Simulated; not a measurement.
# P4In, B3LYP: a self-consistent calculation at fixed positions

Program: an electronic-structure code (development build), plane waves with its own PAW datasets. The cell is a crystal's, with a point defect. It was generated, and needn't be a real material.

## Input

Lengths are in Å, energies in eV and positions fractional. Keys for the starting density, mixing and convergence are left out.

```yaml
crystal:
  lattice:
    - [0.016103, 3.396495, 0.006086]
    - [4.370309, -1.676453, 0.06747]
    - [-0.753252, 1.682589, -6.893605]
  atoms:
    - { symbol: P, position: [0.622432, 0.814841, 0.601069] }
    - { symbol: P, position: [0.365828, 0.194864, 0.413172] }
    - { symbol: P, position: [0.151643, 0.219118, 0.971367] }
    - { symbol: P, position: [0.869328, 0.746499, 0.015831] }
    - { symbol: In, position: [0.166288, 0.60652, 0.294178] }
kpoints:
  mp_grid: { grid: [4, 3, 2], shift: [0, 0, 0] }
magnetization:
  spin_polarized: false
scf:
  occupations: { method: fermi_dirac, width: 0.0468 }
hamiltonian:
  pseudopotentials: { kind: paw }
  xc: b3lyp
basis:
  ecutwfc: 420
```

## Result

The hybrid ran on the mesh above. Its free energy and density were then corrected to a 6×4×3 mesh, by adding the change that a BLYP run showed between the two meshes.

- Free energy: -8647.0667 eV per cell, -1729.4133 eV per atom (its zero depends on the PAW datasets)
- Valence electrons: 33
- k-points at the start of the run: 14
- Spin: not polarised

Electrons near each atom are the smooth valence density's integral over a sphere (radii in Å: P 1.39, In 1.40). The spheres may overlap, only waves up to 11 Å⁻¹ are summed, and the values aren't ionic charges.

| Atom | Electrons |
|---|---|
| P 1 | 4.03 |
| P 2 | 4.28 |
| P 3 | 4.38 |
| P 4 | 4.50 |
| In 5 | 11.66 |

Long-wave Fourier components of the smooth valence density, as its integral over the cell times exp(-iG·r), in electrons:

| h k l | d, Å | Re | Im |
|---|---|---|---|
| 0 0 1 | 6.883 | -1.80 | -10.4 |
| 0 1 0 | 4.344 | -4.84 | 5.94 |
| 0 1 -1 | 3.902 | -2.65 | -8.33 |
| 0 1 1 | 3.482 | 4.22 | 5.37 |
| 0 0 2 | 3.442 | -1.16 | 4.61 |
| 1 0 0 | 3.126 | 3.72 | -7.03 |
| 1 -1 1 | 3.103 | 4.34 | 5.74 |
| 1 0 1 | 3.059 | -4.17 | -1.88 |
| 1 -1 0 | 3.046 | -2.69 | 2.33 |
| 0 1 -2 | 2.880 | 4.41 | -0.93 |
| 1 0 -1 | 2.672 | 8.50 | 4.95 |
| 1 -1 2 | 2.652 | 8.12 | -5.61 |
| 1 0 2 | 2.552 | 2.92 | 6.39 |
| 1 -1 -1 | 2.549 | 1.66 | -6.76 |

This state isn't known to be the ground state.
